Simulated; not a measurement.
# W6Te4, r2SCAN: a self-consistent calculation at fixed positions

Program: an electronic-structure code (development build), plane waves with its own PAW datasets. The cell is a known structure type with other elements put in, at an estimated volume. It was generated, and needn't be a real material.

## Input

Lengths are in Å, energies in eV and positions fractional. Keys for the starting density, mixing and convergence are left out.

```yaml
crystal:
  lattice:
    - [6.663583, 0.0, 0.0]
    - [0.0, 6.663583, 0.0]
    - [0.0, 0.0, 6.663583]
  atoms:
    - { symbol: W, position: [0.0, 0.5, 0.5] }
    - { symbol: W, position: [0.0, 0.5, 0.0] }
    - { symbol: W, position: [0.5, 0.0, 0.5] }
    - { symbol: W, position: [0.0, 0.0, 0.5] }
    - { symbol: W, position: [0.5, 0.0, 0.0] }
    - { symbol: W, position: [0.5, 0.5, 0.0] }
    - { symbol: Te, position: [0.25, 0.25, 0.25] }
    - { symbol: Te, position: [0.25, 0.75, 0.75] }
    - { symbol: Te, position: [0.75, 0.75, 0.25] }
    - { symbol: Te, position: [0.75, 0.25, 0.75] }
kpoints:
  mp_grid: { grid: [3, 3, 3], shift: [0.0, 0.0, 0.0] }
magnetization:
  spin_polarized: false
scf:
  occupations: { method: fermi_dirac }
  lower_state_search: "off"
hamiltonian:
  pseudopotentials: { kind: paw }
  xc: r2scan
basis:
  ecutwfc: 500
```

## Result

- Free energy: -90342.0023 eV per cell, -9034.2002 eV per atom (its zero depends on the PAW datasets)
- Energy extrapolated to zero smearing: -90341.6559 eV per cell
- Valence electrons: 148
- k-points at the start of the run: 4
- Spin: not polarised

Electrons near each atom are the smooth valence density's integral over a sphere (radii in Å: W 1.40, Te 1.40). The spheres may overlap, only waves up to 11 Å⁻¹ are summed, and the values aren't ionic charges.

| Atom | Electrons |
|---|---|
| W 1 | 12.04 |
| W 2 | 12.04 |
| W 3 | 12.04 |
| W 4 | 12.04 |
| W 5 | 12.04 |
| W 6 | 12.04 |
| Te 7 | 14.15 |
| Te 8 | 14.15 |
| Te 9 | 14.15 |
| Te 10 | 14.15 |

Long-wave Fourier components of the smooth valence density, as its integral over the cell times exp(-iG·r), in electrons:

| h k l | d, Å | Re | Im |
|---|---|---|---|
| 0 1 1 | 4.712 | -20.9 | 0.00 |
| 0 1 -1 | 4.712 | -20.9 | 0.00 |
| 1 0 1 | 4.712 | -20.9 | 0.00 |
| 1 0 -1 | 4.712 | -20.9 | 0.00 |
| 1 1 0 | 4.712 | -20.9 | 0.00 |
| 1 -1 0 | 4.712 | -20.9 | 0.00 |
| 1 1 1 | 3.847 | 0.00 | 44.7 |
| 1 1 -1 | 3.847 | 0.00 | -44.7 |
| 1 -1 1 | 3.847 | 0.00 | -44.7 |
| 1 -1 -1 | 3.847 | 0.00 | 44.7 |
| 0 0 2 | 3.332 | 8.06 | 0.00 |
| 0 2 0 | 3.332 | 8.06 | 0.00 |
| 2 0 0 | 3.332 | 8.06 | 0.00 |
| 1 1 2 | 2.720 | -12.8 | 0.00 |

This state isn't known to be the ground state.
